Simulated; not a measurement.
# Sc5RhTe2, LDA with spin-orbit coupling: a self-consistent calculation at fixed positions

Program: an electronic-structure code (development build), plane waves with its own PAW datasets. The cell is a crystal's, with a point defect. It was generated, and needn't be a real material.

## Input

Lengths are in Å, energies in eV and positions fractional. Keys for the starting density, mixing and convergence are left out.

```yaml
crystal:
  lattice:
    - [3.971283, 6.734765, -0.059667]
    - [-3.749756, 6.606867, -0.042839]
    - [-0.008368, -0.029429, 3.879416]
  atoms:
    - { symbol: Sc, position: [0.235976, 0.780846, 0.989463] }
    - { symbol: Sc, position: [0.748136, 0.008295, 0.975086] }
    - { symbol: Sc, position: [0.00967, 0.227595, 0.993806] }
    - { symbol: Sc, position: [0.37793, 0.027962, 0.490926] }
    - { symbol: Sc, position: [0.022991, 0.596455, 0.492803] }
    - { symbol: Rh, position: [0.997885, 0.005574, 0.483809], spin: 1, spin_axis: [-0.00216, -0.00759, 0.99997] }
    - { symbol: Te, position: [0.309355, 0.334612, 0.009453] }
    - { symbol: Te, position: [0.679314, 0.678147, 0.992715] }
kpoints:
  mp_grid: { grid: [3, 3, 5], shift: [0.0, 0.5, 0.5] }
magnetization:
  noncollinear: true
  spin_orbit: true
scf:
  occupations: { method: fermi_dirac }
hamiltonian:
  pseudopotentials: { kind: paw_fr }
  xc: lda
basis:
  ecutwfc: 420
```

## Result

- Free energy: -30390.9945 eV per cell, -3798.8743 eV per atom (its zero depends on the PAW datasets)
- Energy extrapolated to zero smearing: -30390.8638 eV per cell
- Valence electrons: 104
- k-points at the start of the run: 45
- Spin: spinor wavefunctions, with every site's spin moment under 0.01 μB

Electrons near each atom are the smooth valence density's integral over a sphere (radii in Å: Sc 1.40, Rh 1.40, Te 1.40). The spheres may overlap, only waves up to 11 Å⁻¹ are summed, and the values aren't ionic charges.

| Atom | Electrons |
|---|---|
| Sc 1 | 9.62 |
| Sc 2 | 9.55 |
| Sc 3 | 9.72 |
| Sc 4 | 9.57 |
| Sc 5 | 9.53 |
| Rh 6 | 16.38 |
| Te 7 | 14.34 |
| Te 8 | 14.22 |

Long-wave Fourier components of the smooth valence density, as its integral over the cell times exp(-iG·r), in electrons:

| h k l | d, Å | Re | Im |
|---|---|---|---|
| 1 0 0 | 6.778 | 17.2 | -8.82 |
| 1 1 0 | 6.668 | -6.36 | -0.11 |
| 0 1 0 | 6.586 | 16.5 | 3.16 |
| 2 1 0 | 3.908 | 24.1 | -0.99 |
| 0 0 1 | 3.879 | 17.3 | -0.28 |
| 1 -1 0 | 3.859 | 18.1 | 5.48 |
| 1 2 0 | 3.798 | 24.9 | 0.89 |
| 2 0 0 | 3.389 | -2.45 | 1.78 |
| 1 0 -1 | 3.383 | -12.4 | 5.67 |
| 1 1 -1 | 3.375 | -6.24 | -1.34 |
| 1 0 1 | 3.351 | -16.0 | 3.85 |
| 0 1 -1 | 3.348 | -12.2 | -2.18 |
| 0 1 1 | 3.336 | -14.2 | -2.20 |
| 2 2 0 | 3.334 | 3.00 | -2.93 |

This state isn't known to be the ground state.
